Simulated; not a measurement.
# GdAl2W2, a composed functional: a self-consistent calculation at fixed positions

Program: an electronic-structure code (development build), plane waves with its own PAW datasets. The cell is a known structure type with other elements put in, at an estimated volume. It was generated, and needn't be a real material.

## Input

Lengths are in Å, energies in eV and positions fractional. Keys for the starting density, mixing and convergence are left out.

```yaml
crystal:
  lattice:
    - [2.105674, 3.647133, 0.0]
    - [-2.105674, 3.647133, 0.0]
    - [0.0, 0.0, 6.67851]
  atoms:
    - { symbol: Gd, position: [0.0, 0.0, 0.0] }
    - { symbol: Al, position: [0.3333, 0.3334, 0.6432] }
    - { symbol: Al, position: [0.6667, 0.6666, 0.3568] }
    - { symbol: W, position: [0.3333, 0.3334, 0.2617] }
    - { symbol: W, position: [0.6667, 0.6666, 0.7383] }
kpoints:
  mp_grid: { grid: [5, 5, 3], shift: [0.0, 0.0, 0.0] }
magnetization:
  spin_polarized: false
scf:
  occupations: { method: fermi_dirac }
  lower_state_search: standard
hamiltonian:
  pseudopotentials: { kind: paw }
  xc: { exchange: r2scan, correlation: pbe }
basis:
  ecutwfc: 500
```

## Result

- Free energy: -31201.6244 eV per cell, -6240.3249 eV per atom (its zero depends on the PAW datasets)
- Energy extrapolated to zero smearing: -31201.5388 eV per cell
- Valence electrons: 52
- k-points at the start of the run: 24
- Spin: not polarised

Electrons near each atom are the smooth valence density's integral over a sphere (radii in Å: Gd 1.40, Al 1.40, W 1.40). The spheres may overlap, only waves up to 11 Å⁻¹ are summed, and the values aren't ionic charges.

| Atom | Electrons |
|---|---|
| Gd 1 | 16.01 |
| Al 2 | 2.57 |
| Al 3 | 2.57 |
| W 4 | 12.52 |
| W 5 | 12.52 |

Long-wave Fourier components of the smooth valence density, as its integral over the cell times exp(-iG·r), in electrons:

| h k l | d, Å | Re | Im |
|---|---|---|---|
| 0 0 1 | 6.678 | 11.2 | 0.00 |
| 0 1 0 | 3.647 | 2.28 | 0.00 |
| 1 0 0 | 3.647 | 2.29 | 0.00 |
| 1 1 0 | 3.647 | 2.29 | 0.00 |
| 0 0 2 | 3.339 | -5.23 | 0.00 |
| 0 1 1 | 3.201 | -0.56 | 0.00 |
| 0 1 -1 | 3.201 | 24.7 | 0.00 |
| 1 1 1 | 3.201 | 24.7 | 0.00 |
| 1 1 -1 | 3.201 | -0.57 | 0.00 |
| 1 0 1 | 3.201 | -0.57 | 0.00 |
| 1 0 -1 | 3.201 | 24.7 | 0.00 |
| 0 1 2 | 2.463 | 15.6 | 0.00 |
| 0 1 -2 | 2.463 | 13.0 | 0.00 |
| 1 0 2 | 2.463 | 15.6 | 0.00 |

This state isn't known to be the ground state.
